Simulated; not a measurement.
# AgLa, r2SCAN +U: a self-consistent calculation at fixed positions

Program: an electronic-structure code (development build), plane waves with its own PAW datasets. The cell is a known structure type with other elements put in, then strained and with its atoms displaced. It was generated, and needn't be a real material.

## Input

Lengths are in Å, energies in eV and positions fractional. Keys for the starting density, mixing and convergence are left out.

```yaml
crystal:
  lattice:
    - [3.780201, -0.014839, -0.037068]
    - [-0.014839, 3.807733, 0.007661]
    - [-0.037068, 0.007661, 3.880282]
  atoms:
    - { symbol: Ag, position: [0.50094, 0.48283, 0.523584] }
    - { symbol: La, position: [0.002016, 0.98995, 0.971428] }
kpoints:
  mp_grid: { grid: [5, 5, 5], shift: [0.5, 0.0, 0.0] }
magnetization:
  spin_polarized: false
scf:
  occupations: { method: fermi_dirac, width: 0.0163 }
  lower_state_search: "off"
hamiltonian:
  pseudopotentials: { kind: paw }
  xc: r2scan
  hubbard:
    projectors: all-electron-ortho-atomic
    sites: [{ species: La, l: f, u_eff: 5.86 }]
basis:
  ecutwfc: 500
```

## Result

- Free energy: -13868.8180 eV per cell, -6934.4090 eV per atom (its zero depends on the PAW datasets)
- Energy extrapolated to zero smearing: -13868.8164 eV per cell
- Valence electrons: 30
- k-points at the start of the run: 63
- Spin: not polarised

Electrons near each atom are the smooth valence density's integral over a sphere (radii in Å: Ag 1.40, La 1.40). The spheres may overlap, only waves up to 11 Å⁻¹ are summed, and the values aren't ionic charges.

| Atom | Electrons |
|---|---|
| Ag 1 | 18.12 |
| La 2 | 8.14 |

Eigenvalues of the Hubbard occupation matrices (for one spin):

- La 2 4f: 0.00 0.00 0.00 0.00 0.00 0.01 0.01

Long-wave Fourier components of the smooth valence density, as its integral over the cell times exp(-iG·r), in electrons:

| h k l | d, Å | Re | Im |
|---|---|---|---|
| 0 0 1 | 3.880 | -9.07 | 3.21 |
| 0 1 0 | 3.808 | -9.06 | -1.23 |
| 1 0 0 | 3.780 | -9.14 | 0.02 |
| 1 0 -1 | 2.734 | 14.8 | 1.04 |
| 0 1 1 | 2.723 | 14.8 | 0.31 |
| 0 1 -1 | 2.712 | 14.5 | 2.58 |
| 1 -1 0 | 2.693 | 14.7 | -1.56 |
| 1 0 1 | 2.682 | 14.5 | -1.25 |
| 1 1 0 | 2.672 | 14.6 | 1.33 |
| 1 -1 -1 | 2.229 | -7.43 | -0.86 |
| 1 1 -1 | 2.212 | -7.05 | -2.60 |
| 1 -1 1 | 2.195 | -6.98 | 2.63 |
| 1 1 1 | 2.189 | -7.32 | 0.89 |
| 0 0 2 | 1.940 | 8.73 | -1.94 |

This state isn't known to be the ground state.
